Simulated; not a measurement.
# I6Rb2Pt, a composed functional: a self-consistent calculation at fixed positions

Program: an electronic-structure code (development build), plane waves with its own PAW datasets. The cell is a known structure type with other elements put in, then strained and with its atoms displaced. It was generated, and needn't be a real material.

## Input

Lengths are in Å, energies in eV and positions fractional. Keys for the starting density, mixing and convergence are left out.

```yaml
crystal:
  lattice:
    - [-0.000597, 5.514457, 5.529356]
    - [5.469826, 0.033463, 5.495295]
    - [5.513417, 5.523986, -0.010127]
  atoms:
    - { symbol: I, position: [0.227919, 0.239184, 0.769441] }
    - { symbol: I, position: [0.769066, 0.770397, 0.224592] }
    - { symbol: I, position: [0.761235, 0.243708, 0.233384] }
    - { symbol: I, position: [0.244933, 0.774703, 0.755123] }
    - { symbol: I, position: [0.257768, 0.747797, 0.237928] }
    - { symbol: I, position: [0.766096, 0.23191, 0.76466] }
    - { symbol: Rb, position: [0.245647, 0.261998, 0.252422] }
    - { symbol: Rb, position: [0.75645, 0.754682, 0.751889] }
    - { symbol: Pt, position: [0.994501, 0.007893, 0.004001] }
kpoints:
  mp_grid: { grid: [2, 2, 2], shift: [0, 0, 0] }
magnetization:
  spin_polarized: false
scf:
  occupations: { method: fermi_dirac }
hamiltonian:
  pseudopotentials: { kind: paw }
  xc:
    exchange: pbe
    correlation: pbe
    exx: [{ coeff: 0.272, omega: 0.44 }, { coeff: 0.122 }]
basis:
  ecutwfc: 420
```

## Result

The hybrid ran on the mesh above. Its free energy and density were then corrected to a 3×3×3 mesh, by adding the change that a PBE run showed between the two meshes.

- Free energy: -64175.8179 eV per cell, -7130.6464 eV per atom (its zero depends on the PAW datasets)
- Valence electrons: 138
- k-points at the start of the run: 8
- Spin: not polarised

Electrons near each atom are the smooth valence density's integral over a sphere (radii in Å: I 1.40, Rb 1.40, Pt 1.40). The spheres may overlap, only waves up to 11 Å⁻¹ are summed, and the values aren't ionic charges.

| Atom | Electrons |
|---|---|
| I 1 | 15.17 |
| I 2 | 15.17 |
| I 3 | 15.17 |
| I 4 | 15.13 |
| I 5 | 15.11 |
| I 6 | 15.15 |
| Rb 7 | 7.45 |
| Rb 8 | 7.45 |
| Pt 9 | 17.19 |

Long-wave Fourier components of the smooth valence density, as the integral over the cell of the density times exp(-iG·r), in electrons:

| h k l | d, Å | Re | Im |
|---|---|---|---|
| 0 0 1 | 6.380 | 24.6 | -0.27 |
| 1 0 0 | 6.365 | 22.5 | 0.45 |
| 1 1 1 | 6.364 | 23.5 | -0.82 |
| 0 1 0 | 6.313 | 22.8 | -0.89 |
| 1 1 0 | 5.517 | 30.7 | -1.37 |
| 1 0 1 | 5.502 | 30.3 | 4.07 |
| 0 1 1 | 5.492 | 30.3 | 1.63 |
| 1 0 -1 | 3.908 | 0.18 | 0.82 |
| 2 1 1 | 3.905 | -0.16 | -0.28 |
| 1 1 2 | 3.902 | -0.20 | -0.61 |
| 0 1 -1 | 3.888 | 0.09 | -3.60 |
| 1 2 1 | 3.877 | 0.11 | 1.68 |
| 1 -1 0 | 3.872 | -0.31 | 5.01 |
| 2 1 0 | 3.334 | 3.89 | 0.31 |

This state isn't known to be the ground state.
